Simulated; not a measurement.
# Mn4O8H4, a composed functional: a self-consistent calculation at fixed positions

Program: an electronic-structure code (development build), plane waves with its own PAW datasets. The cell is a crystal's, with a point defect. It was generated, and needn't be a real material.

## Input

Lengths are in Å, energies in eV and positions fractional. Keys for the starting density, mixing and convergence are left out.

```yaml
crystal:
  lattice:
    - [5.30415, 0.220748, -0.277487]
    - [0.219624, 5.257464, 0.054471]
    - [-2.442225, -0.041254, 4.986844]
  atoms:
    - { symbol: Mn, position: [0.750248, 0.010843, 0.749948] }
    - { symbol: O, position: [0.239597, 0.497604, 0.743991] }
    - { symbol: Mn, position: [0.244001, 0.987823, 0.248583] }
    - { symbol: Mn, position: [0.769723, 0.493168, 0.259285] }
    - { symbol: Mn, position: [0.87633, 0.127016, 0.11657] }
    - { symbol: O, position: [0.120807, 0.633521, 0.391937] }
    - { symbol: O, position: [0.142865, 0.863384, 0.888056] }
    - { symbol: O, position: [0.881841, 0.378276, 0.622205] }
    - { symbol: O, position: [0.367342, 0.117909, 0.63258] }
    - { symbol: O, position: [0.627045, 0.628313, 0.863285] }
    - { symbol: O, position: [0.641302, 0.874126, 0.37301] }
    - { symbol: O, position: [0.374165, 0.365082, 0.132695] }
    - { symbol: H, position: [0.294905, 0.018887, 0.726353] }
    - { symbol: H, position: [0.735457, 0.519679, 0.780544] }
    - { symbol: H, position: [0.727653, 0.970387, 0.283463] }
    - { symbol: H, position: [0.288452, 0.470599, 0.224917] }
kpoints:
  mp_grid: { grid: [4, 4, 4], shift: [0.5, 0.0, 0.0] }
magnetization:
  spin_polarized: false
scf:
  occupations: { method: fermi_dirac }
  lower_state_search: "off"
hamiltonian:
  pseudopotentials: { kind: paw }
  xc:
    exchange: { pbe: { weight: 1.0, kappa: 1.187, mu: 0.2604 } }
    correlation: pbesol
basis:
  ecutwfc: 420
```

## Result

- Free energy: -20318.2560 eV per cell, -1269.8910 eV per atom (its zero depends on the PAW datasets)
- Energy extrapolated to zero smearing: -20318.0098 eV per cell
- Valence electrons: 112
- k-points at the start of the run: 32
- Spin: not polarised

Electrons near each atom are the smooth valence density's integral over a sphere (radii in Å: Mn 1.40, O 0.95, H 0.66). The spheres may overlap, only waves up to 11 Å⁻¹ are summed, and the values aren't ionic charges.

| Atom | Electrons |
|---|---|
| Mn 1 | 15.65 |
| O 2 | 5.22 |
| Mn 3 | 15.97 |
| Mn 4 | 15.26 |
| Mn 5 | 16.29 |
| O 6 | 5.52 |
| O 7 | 5.58 |
| O 8 | 5.53 |
| O 9 | 5.89 |
| O 10 | 5.70 |
| O 11 | 5.88 |
| O 12 | 5.77 |
| H 13 | 1.07 |
| H 14 | 0.94 |
| H 15 | 1.07 |
| H 16 | 1.05 |

Long-wave Fourier components of the smooth valence density, as its integral over the cell times exp(-iG·r), in electrons:

| h k l | d, Å | Re | Im |
|---|---|---|---|
| 0 1 0 | 5.242 | 13.2 | -5.48 |
| 0 0 1 | 4.851 | 4.64 | -11.9 |
| 1 0 -1 | 4.670 | 6.66 | 8.33 |
| 1 0 0 | 4.629 | 7.67 | 12.1 |
| 1 1 0 | 3.627 | 6.47 | -7.04 |
| 0 1 1 | 3.610 | 2.18 | -1.03 |
| 1 1 -1 | 3.596 | 40.9 | 4.62 |
| 0 1 -1 | 3.513 | 7.34 | -6.96 |
| 1 -1 -1 | 3.388 | 30.8 | 5.14 |
| 1 -1 0 | 3.332 | -3.07 | -0.43 |
| 1 0 -2 | 2.773 | 0.46 | -1.65 |
| 1 0 1 | 2.747 | -0.08 | -2.33 |
| 2 0 -1 | 2.649 | -5.47 | -0.52 |
| 0 2 0 | 2.621 | 32.4 | -4.37 |

This state isn't known to be the ground state.
